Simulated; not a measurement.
# P8Na8, r2SCAN: a self-consistent calculation at fixed positions

Program: an electronic-structure code (development build), plane waves with its own PAW datasets. The cell is strained, with displaced atoms. It was generated, and needn't be a real material.

## Input

Lengths are in Å, energies in eV and positions fractional. Keys for the starting density, mixing and convergence are left out.

```yaml
crystal:
  lattice:
    - [6.09123, 0.066977, -0.122456]
    - [0.062595, 5.503058, 0.116776]
    - [-0.205689, 0.209878, 10.221015]
  atoms:
    - { symbol: P, position: [0.424543, 0.389079, 0.137346] }
    - { symbol: P, position: [0.076922, 0.59354, 0.641354] }
    - { symbol: P, position: [0.921778, 0.099546, 0.872547] }
    - { symbol: P, position: [0.577275, 0.899834, 0.377438] }
    - { symbol: P, position: [0.316318, 0.147198, 0.278543] }
    - { symbol: P, position: [0.207247, 0.863983, 0.784031] }
    - { symbol: P, position: [0.819143, 0.356736, 0.71752] }
    - { symbol: P, position: [0.701918, 0.630019, 0.218388] }
    - { symbol: Na, position: [0.403582, 0.910739, 0.037813] }
    - { symbol: Na, position: [0.075065, 0.087023, 0.535365] }
    - { symbol: Na, position: [0.909707, 0.593995, 0.958862] }
    - { symbol: Na, position: [0.575862, 0.406134, 0.468247] }
    - { symbol: Na, position: [0.135923, 0.645707, 0.33332] }
    - { symbol: Na, position: [0.354602, 0.352798, 0.833581] }
    - { symbol: Na, position: [0.640493, 0.858825, 0.678284] }
    - { symbol: Na, position: [0.866351, 0.136875, 0.165544] }
kpoints:
  mp_grid: { grid: [3, 4, 2], shift: [0.0, 0.5, 0.0] }
magnetization:
  spin_polarized: false
scf:
  occupations: { method: fermi_dirac }
  lower_state_search: "off"
hamiltonian:
  pseudopotentials: { kind: paw }
  xc: r2scan
basis:
  ecutwfc: 500
```

## Result

- Free energy: -17989.8108 eV per cell, -1124.3632 eV per atom (its zero depends on the PAW datasets)
- Energy extrapolated to zero smearing: -17989.8105 eV per cell
- Valence electrons: 112
- k-points at the start of the run: 12
- Spin: not polarised

Electrons near each atom are the smooth valence density's integral over a sphere (radii in Å: P 1.39, Na 1.40). The spheres may overlap, only waves up to 11 Å⁻¹ are summed, and the values aren't ionic charges.

| Atom | Electrons |
|---|---|
| P 1 | 4.75 |
| P 2 | 4.65 |
| P 3 | 4.64 |
| P 4 | 4.52 |
| P 5 | 4.85 |
| P 6 | 4.59 |
| P 7 | 4.80 |
| P 8 | 4.52 |
| Na 9 | 8.30 |
| Na 10 | 8.27 |
| Na 11 | 8.28 |
| Na 12 | 8.30 |
| Na 13 | 8.25 |
| Na 14 | 8.29 |
| Na 15 | 8.28 |
| Na 16 | 8.27 |

Long-wave Fourier components of the smooth valence density, as the integral over the cell of the density times exp(-iG·r), in electrons:

| h k l | d, Å | Re | Im |
|---|---|---|---|
| 0 0 1 | 10.208 | 0.59 | 0.82 |
| 1 0 0 | 6.086 | 0.73 | -0.44 |
| 0 1 0 | 5.498 | 0.77 | -0.46 |
| 1 0 -1 | 5.324 | 0.76 | -3.38 |
| 1 0 1 | 5.136 | -0.11 | 2.39 |
| 0 0 2 | 5.104 | -2.92 | 0.59 |
| 0 1 1 | 4.929 | 0.22 | 1.00 |
| 0 1 -1 | 4.757 | 0.96 | 1.29 |
| 1 1 0 | 4.129 | -0.18 | -0.52 |
| 1 -1 0 | 4.033 | 0.68 | -1.45 |
| 1 0 -2 | 3.992 | -11.3 | -0.10 |
| 1 0 2 | 3.834 | 11.3 | -0.28 |
| 1 1 1 | 3.833 | -9.10 | -9.09 |
| 1 -1 -1 | 3.828 | -7.42 | -7.08 |

This state isn't known to be the ground state.
